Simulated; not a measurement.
# SnSe4SrLi2, r2SCAN: a self-consistent calculation at fixed positions

Program: an electronic-structure code (development build), plane waves with its own PAW datasets. The cell is a known structure type with other elements put in, at an estimated volume. It was generated, and needn't be a real material.

## Input

Lengths are in Å, energies in eV and positions fractional. Keys for the starting density, mixing and convergence are left out.

```yaml
crystal:
  lattice:
    - [-3.495874, 3.495874, 4.141932]
    - [3.495874, -3.495874, 4.141932]
    - [3.495874, 3.495874, -4.141932]
  atoms:
    - { symbol: Sn, position: [0.5, 0.5, 0.0] }
    - { symbol: Se, position: [0.14205, 0.53335, 0.0] }
    - { symbol: Se, position: [0.46665, 0.46665, 0.6087] }
    - { symbol: Se, position: [0.53335, 0.14205, 0.0] }
    - { symbol: Se, position: [0.85795, 0.85795, 0.3913] }
    - { symbol: Sr, position: [0.0, 0.0, 0.0] }
    - { symbol: Li, position: [0.75, 0.25, 0.5] }
    - { symbol: Li, position: [0.25, 0.75, 0.5] }
kpoints:
  mp_grid: { grid: [4, 4, 4], shift: [0.0, 0.0, 0.0] }
magnetization:
  spin_polarized: false
scf:
  occupations: { method: fermi_dirac }
  lower_state_search: "off"
hamiltonian:
  pseudopotentials: { kind: paw }
  xc: r2scan
basis:
  ecutwfc: 500
```

## Result

- Free energy: -31926.3095 eV per cell, -3990.7887 eV per atom (its zero depends on the PAW datasets)
- Energy extrapolated to zero smearing: -31926.3095 eV per cell
- Valence electrons: 94
- k-points at the start of the run: 13
- Spin: not polarised

Electrons near each atom are the smooth valence density's integral over a sphere (radii in Å: Sn 1.40, Se 1.40, Sr 1.40, Li 1.40). The spheres may overlap, only waves up to 11 Å⁻¹ are summed, and the values aren't ionic charges.

| Atom | Electrons |
|---|---|
| Sn 1 | 12.70 |
| Se 2 | 15.24 |
| Se 3 | 15.24 |
| Se 4 | 15.24 |
| Se 5 | 15.24 |
| Sr 6 | 7.93 |
| Li 7 | 2.65 |
| Li 8 | 2.65 |

Long-wave Fourier components of the smooth valence density, as its integral over the cell times exp(-iG·r), in electrons:

| h k l | d, Å | Re | Im |
|---|---|---|---|
| 0 1 0 | 5.343 | -13.9 | 0.00 |
| 0 1 -1 | 5.343 | -13.9 | 0.00 |
| 1 0 0 | 5.343 | -13.9 | 0.00 |
| 1 0 -1 | 5.343 | -13.9 | 0.00 |
| 0 0 1 | 4.944 | 19.5 | 0.00 |
| 1 -1 0 | 4.944 | 19.5 | 0.00 |
| 1 1 -1 | 4.142 | -11.5 | 0.00 |
| 1 -1 1 | 3.496 | -18.9 | 0.00 |
| 1 -1 -1 | 3.496 | -18.9 | 0.00 |
| 0 2 -1 | 3.175 | 14.9 | -36.0 |
| 1 1 0 | 3.175 | 14.9 | 36.0 |
| 1 1 -2 | 3.175 | 14.9 | 36.0 |
| 2 0 -1 | 3.175 | 14.9 | -36.0 |
| 0 1 -2 | 2.925 | 2.42 | -21.9 |

This state isn't known to be the ground state.
